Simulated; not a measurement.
# Na2MgC3O6, PBEsol: a self-consistent calculation at fixed positions

Program: an electronic-structure code (development build), plane waves with its own PAW datasets. The cell is a crystal's, with a point defect. It was generated, and needn't be a real material.

## Input

Lengths are in Å, energies in eV and positions fractional. Keys for the starting density, mixing and convergence are left out.

```yaml
crystal:
  lattice:
    - [2.543237, 4.333649, -0.005527]
    - [-2.527701, 4.324679, 0.021412]
    - [-0.034993, -2.875956, 5.526447]
  atoms:
    - { symbol: Na, position: [0.202725, 0.202228, 0.610158] }
    - { symbol: Na, position: [0.790555, 0.798533, 0.393113] }
    - { symbol: Mg, position: [0.999733, 0.996902, 0.994944] }
    - { symbol: C, position: [0.587766, 0.59094, 0.766221] }
    - { symbol: C, position: [0.414849, 0.408495, 0.226308] }
    - { symbol: O, position: [0.816368, 0.289512, 0.776844] }
    - { symbol: O, position: [0.666814, 0.807406, 0.773183] }
    - { symbol: O, position: [0.302576, 0.662456, 0.771859] }
    - { symbol: O, position: [0.197173, 0.70707, 0.228039] }
    - { symbol: O, position: [0.331134, 0.196877, 0.228986] }
    - { symbol: O, position: [0.703366, 0.328163, 0.229591] }
    - { symbol: C, position: [0.151557, 0.357177, 0.009643] }
kpoints:
  mp_grid: { grid: [4, 4, 3], shift: [0.5, 0.0, 0.5] }
magnetization:
  spin_polarized: false
scf:
  occupations: { method: fermi_dirac }
  lower_state_search: "off"
hamiltonian:
  pseudopotentials: { kind: paw }
  xc: pbesol
basis:
  ecutwfc: 420
```

## Result

- Free energy: -8963.9836 eV per cell, -746.9986 eV per atom (its zero depends on the PAW datasets)
- Energy extrapolated to zero smearing: -8963.9698 eV per cell
- Valence electrons: 76
- k-points at the start of the run: 24
- Spin: not polarised

Electrons near each atom are the smooth valence density's integral over a sphere (radii in Å: Na 1.40, Mg 1.40, C 1.06, O 0.95). The spheres may overlap, only waves up to 11 Å⁻¹ are summed, and the values aren't ionic charges.

| Atom | Electrons |
|---|---|
| Na 1 | 8.42 |
| Na 2 | 8.32 |
| Mg 3 | 9.66 |
| C 4 | 5.47 |
| C 5 | 6.00 |
| O 6 | 5.87 |
| O 7 | 5.93 |
| O 8 | 5.92 |
| O 9 | 5.88 |
| O 10 | 5.99 |
| O 11 | 5.97 |
| C 12 | 4.04 |

Long-wave Fourier components of the smooth valence density, as its integral over the cell times exp(-iG·r), in electrons:

| h k l | d, Å | Re | Im |
|---|---|---|---|
| 0 0 1 | 5.532 | 5.19 | 0.30 |
| 0 1 0 | 4.236 | 1.65 | -2.55 |
| 1 0 0 | 4.229 | 4.60 | -2.33 |
| 1 1 -1 | 4.185 | 0.70 | 0.55 |
| 1 0 -1 | 3.887 | 7.39 | -2.89 |
| 0 1 -1 | 3.848 | 4.11 | -2.68 |
| 1 1 0 | 3.844 | 3.24 | 0.04 |
| 0 1 1 | 3.025 | -0.12 | -1.55 |
| 1 0 1 | 3.002 | 3.26 | -1.46 |
| 1 1 -2 | 2.990 | -1.26 | -0.05 |
| 0 0 2 | 2.766 | -16.3 | 0.46 |
| 1 0 -2 | 2.655 | 29.4 | -1.58 |
| 1 1 1 | 2.639 | 25.8 | 0.40 |
| 0 1 -2 | 2.629 | 26.1 | -1.73 |

This state isn't known to be the ground state.
